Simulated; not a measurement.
# Ni4Ti4Ir2H2Tm, a composed functional: a self-consistent calculation at fixed positions

Program: an electronic-structure code (development build), plane waves with its own PAW datasets. The cell is a stack of two films. It was generated, and needn't be a real material.

## Input

Lengths are in Å, energies in eV and positions fractional. Keys for the starting density, mixing and convergence are left out.

```yaml
crystal:
  lattice:
    - [3.325815, 0.031313, 0.103435]
    - [-0.972312, -3.09681, -0.088576]
    - [0.452807, 0.28065, 14.474939]
  atoms:
    - { symbol: Ni, position: [0.217319, 0.988341, 0.0445] }
    - { symbol: Ni, position: [0.211324, 0.972464, 0.202432] }
    - { symbol: Ni, position: [0.201949, 0.999758, 0.355216] }
    - { symbol: Ni, position: [0.199571, 0.982636, 0.518923] }
    - { symbol: Ti, position: [0.703628, 0.47527, 0.114446] }
    - { symbol: Ti, position: [0.713477, 0.467501, 0.275414] }
    - { symbol: Ti, position: [0.734729, 0.456356, 0.441792] }
    - { symbol: Ti, position: [0.677239, 0.478063, 0.599106] }
    - { symbol: Ir, position: [0.897347, 0.523736, 0.88635] }
    - { symbol: Ir, position: [0.554274, 0.881076, 0.888608] }
    - { symbol: H, position: [0.558824, 0.852509, 0.724343] }
    - { symbol: H, position: [0.879323, 0.542965, 0.728325] }
    - { symbol: Tm, position: [0.232608, 0.205444, 0.728227] }
kpoints:
  mp_grid: { grid: [6, 6, 2], shift: [0.5, 0.0, 0.5] }
magnetization:
  spin_polarized: false
scf:
  occupations: { method: fermi_dirac, width: 0.0147 }
  lower_state_search: "off"
hamiltonian:
  pseudopotentials: { kind: paw }
  xc: { exchange: pbe, correlation: lyp }
basis:
  ecutwfc: 420
```

## Result

- Free energy: -70119.4800 eV per cell, -5393.8062 eV per atom (its zero depends on the PAW datasets)
- Energy extrapolated to zero smearing: -70119.4740 eV per cell
- Valence electrons: 179
- k-points at the start of the run: 36
- Spin: not polarised

Electrons near each atom are the smooth valence density's integral over a sphere (radii in Å: Ni 1.38, Ti 1.40, Ir 1.40, H 0.66, Tm 1.40). The spheres may overlap, only waves up to 11 Å⁻¹ are summed, and the values aren't ionic charges.

| Atom | Electrons |
|---|---|
| Ni 1 | 18.15 |
| Ni 2 | 18.55 |
| Ni 3 | 18.45 |
| Ni 4 | 18.39 |
| Ti 5 | 11.59 |
| Ti 6 | 11.83 |
| Ti 7 | 11.74 |
| Ti 8 | 11.60 |
| Ir 9 | 18.71 |
| Ir 10 | 18.71 |
| H 11 | 0.76 |
| H 12 | 0.78 |
| Tm 13 | 21.66 |

Long-wave Fourier components of the smooth valence density, as its integral over the cell times exp(-iG·r), in electrons:

| h k l | d, Å | Re | Im |
|---|---|---|---|
| 0 0 1 | 14.446 | 2.09 | -4.61 |
| 0 0 2 | 7.223 | -2.06 | 7.49 |
| 0 0 3 | 4.815 | -10.3 | 2.22 |
| 0 0 4 | 3.611 | -1.02 | -0.15 |
| 1 0 0 | 3.161 | 6.80 | -30.2 |
| 1 0 1 | 3.119 | -8.36 | 0.72 |
| 0 1 0 | 3.086 | 27.0 | -7.09 |
| 1 0 -1 | 3.058 | 3.35 | 9.76 |
| 0 1 -1 | 3.041 | -7.95 | 24.0 |
| 0 1 1 | 2.995 | 10.0 | -2.77 |
| 1 0 2 | 2.948 | -11.5 | 9.64 |
| 0 0 5 | 2.889 | -24.3 | 3.68 |
| 0 1 -2 | 2.877 | 14.1 | 16.1 |
| 1 0 -2 | 2.846 | 12.3 | 5.48 |

This state isn't known to be the ground state.
